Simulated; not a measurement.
# Zn4Mg2, PBE: a self-consistent calculation at fixed positions

Program: an electronic-structure code (development build), plane waves with its own PAW datasets. The cell is a known structure type with other elements put in, then strained and with its atoms displaced. It was generated, and needn't be a real material.

## Input

Lengths are in Å, energies in eV and positions fractional. Keys for the starting density, mixing and convergence are left out.

```yaml
crystal:
  lattice:
    - [-0.0679, 3.748092, 3.444892]
    - [3.416898, 0.029261, 3.347731]
    - [3.499602, 3.733635, -0.053443]
  atoms:
    - { symbol: Zn, position: [0.655015, 0.606048, 0.614261] }
    - { symbol: Zn, position: [0.099254, 0.599024, 0.661313] }
    - { symbol: Zn, position: [0.650614, 0.62563, 0.064528] }
    - { symbol: Zn, position: [0.624006, 0.208541, 0.552374] }
    - { symbol: Mg, position: [0.967061, 0.066112, 0.014323] }
    - { symbol: Mg, position: [0.23718, 0.235264, 0.287337] }
kpoints:
  mp_grid: { grid: [4, 5, 4], shift: [0.5, 0.5, 0.0] }
magnetization:
  spin_polarized: false
scf:
  occupations: { method: cold, width: 0.1198 }
  lower_state_search: "off"
hamiltonian:
  pseudopotentials: { kind: paw }
  xc: pbe
basis:
  ecutwfc: 420
```

## Result

- Free energy: -17122.1900 eV per cell, -2853.6983 eV per atom (its zero depends on the PAW datasets)
- Energy extrapolated to zero smearing: -17122.1883 eV per cell
- Valence electrons: 68
- k-points at the start of the run: 40
- Spin: not polarised

Electrons near each atom are the smooth valence density's integral over a sphere (radii in Å: Zn 1.40, Mg 1.40). The spheres may overlap, only waves up to 11 Å⁻¹ are summed, and the values aren't ionic charges.

| Atom | Electrons |
|---|---|
| Zn 1 | 11.74 |
| Zn 2 | 11.76 |
| Zn 3 | 11.78 |
| Zn 4 | 11.80 |
| Mg 5 | 9.20 |
| Mg 6 | 9.04 |

Long-wave Fourier components of the smooth valence density, as its integral over the cell times exp(-iG·r), in electrons:

| h k l | d, Å | Re | Im |
|---|---|---|---|
| 1 0 0 | 4.161 | -1.66 | 10.8 |
| 0 0 1 | 4.138 | -6.65 | 5.48 |
| 1 1 1 | 4.046 | -3.65 | -9.63 |
| 0 1 0 | 4.003 | -11.8 | -2.09 |
| 1 0 1 | 3.726 | 1.70 | 2.92 |
| 0 1 1 | 3.490 | -2.51 | -3.09 |
| 1 1 0 | 3.420 | -0.56 | -4.39 |
| 1 1 2 | 2.553 | 13.0 | -7.30 |
| 1 -1 0 | 2.541 | 12.4 | -3.65 |
| 2 1 1 | 2.535 | 13.4 | -1.03 |
| 0 1 -1 | 2.504 | 15.6 | 12.4 |
| 1 0 -1 | 2.498 | 13.0 | -0.25 |
| 1 2 1 | 2.391 | 12.0 | 2.66 |
| 2 0 1 | 2.229 | 14.3 | 17.9 |

This state isn't known to be the ground state.
